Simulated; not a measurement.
# LaPt5Ga2Pd2Mn2, PBE: a self-consistent calculation at fixed positions

Program: an electronic-structure code (development build), plane waves with its own PAW datasets. The cell is a stack of two films. It was generated, and needn't be a real material.

## Input

Lengths are in Å, energies in eV and positions fractional. Keys for the starting density, mixing and convergence are left out.

```yaml
crystal:
  lattice:
    - [5.326372, 0.00184, -0.164534]
    - [-0.001461, -4.481341, 0.035809]
    - [-0.268529, -0.073597, 8.705384]
  atoms:
    - { symbol: La, position: [0.934078, 0.190404, 0.087919] }
    - { symbol: Pt, position: [0.4414, 0.172617, 0.26659] }
    - { symbol: Pt, position: [0.930098, 0.144333, 0.416987] }
    - { symbol: Pt, position: [0.703094, 0.721622, 0.342957] }
    - { symbol: Pt, position: [0.450609, 0.704094, 0.085944] }
    - { symbol: Pt, position: [0.250144, 0.712606, 0.319977] }
    - { symbol: Ga, position: [0.49815, 0.754701, 0.627338] }
    - { symbol: Ga, position: [0.992695, 0.159852, 0.763522] }
    - { symbol: Pd, position: [0.951227, 0.720173, 0.616204] }
    - { symbol: Pd, position: [0.435142, 0.23136, 0.744778] }
    - { symbol: Mn, position: [0.714089, 0.726916, 0.890133] }
    - { symbol: Mn, position: [0.220234, 0.704885, 0.879123] }
kpoints:
  mp_grid: { grid: [4, 4, 2], shift: [0.5, 0.0, 0.5] }
magnetization:
  spin_polarized: false
scf:
  occupations: { method: fermi_dirac }
  lower_state_search: "off"
hamiltonian:
  pseudopotentials: { kind: paw }
  xc: pbe
basis:
  ecutwfc: 420
```

## Result

- Free energy: -98171.6565 eV per cell, -8180.9714 eV per atom (its zero depends on the PAW datasets)
- Energy extrapolated to zero smearing: -98171.4175 eV per cell
- Valence electrons: 193
- k-points at the start of the run: 16
- Spin: not polarised

Electrons near each atom are the smooth valence density's integral over a sphere (radii in Å: La 1.40, Pt 1.40, Ga 1.40, Pd 1.40, Mn 1.40). The spheres may overlap, only waves up to 11 Å⁻¹ are summed, and the values aren't ionic charges.

| Atom | Electrons |
|---|---|
| La 1 | 8.30 |
| Pt 2 | 17.30 |
| Pt 3 | 17.15 |
| Pt 4 | 17.50 |
| Pt 5 | 17.60 |
| Pt 6 | 17.46 |
| Ga 7 | 12.22 |
| Ga 8 | 12.31 |
| Pd 9 | 17.54 |
| Pd 10 | 17.36 |
| Mn 11 | 14.75 |
| Mn 12 | 15.03 |

Long-wave Fourier components of the smooth valence density, as its integral over the cell times exp(-iG·r), in electrons:

| h k l | d, Å | Re | Im |
|---|---|---|---|
| 0 0 1 | 8.692 | -9.67 | 0.20 |
| 1 0 0 | 5.319 | -12.2 | -2.38 |
| 1 0 -1 | 4.667 | -14.8 | -22.9 |
| 0 1 0 | 4.481 | 7.83 | 37.2 |
| 1 0 1 | 4.417 | -17.0 | 2.51 |
| 0 0 2 | 4.346 | -32.2 | 20.9 |
| 0 1 1 | 4.010 | -8.43 | 1.23 |
| 0 1 -1 | 3.956 | -7.90 | 6.24 |
| 1 0 -2 | 3.472 | 20.9 | 6.24 |
| 1 1 0 | 3.427 | 5.37 | -7.81 |
| 1 -1 0 | 3.427 | 10.8 | 16.0 |
| 1 0 2 | 3.268 | 14.4 | 24.7 |
| 1 -1 -1 | 3.246 | -14.0 | -0.98 |
| 1 1 -1 | 3.218 | 13.3 | 0.34 |

This state isn't known to be the ground state.
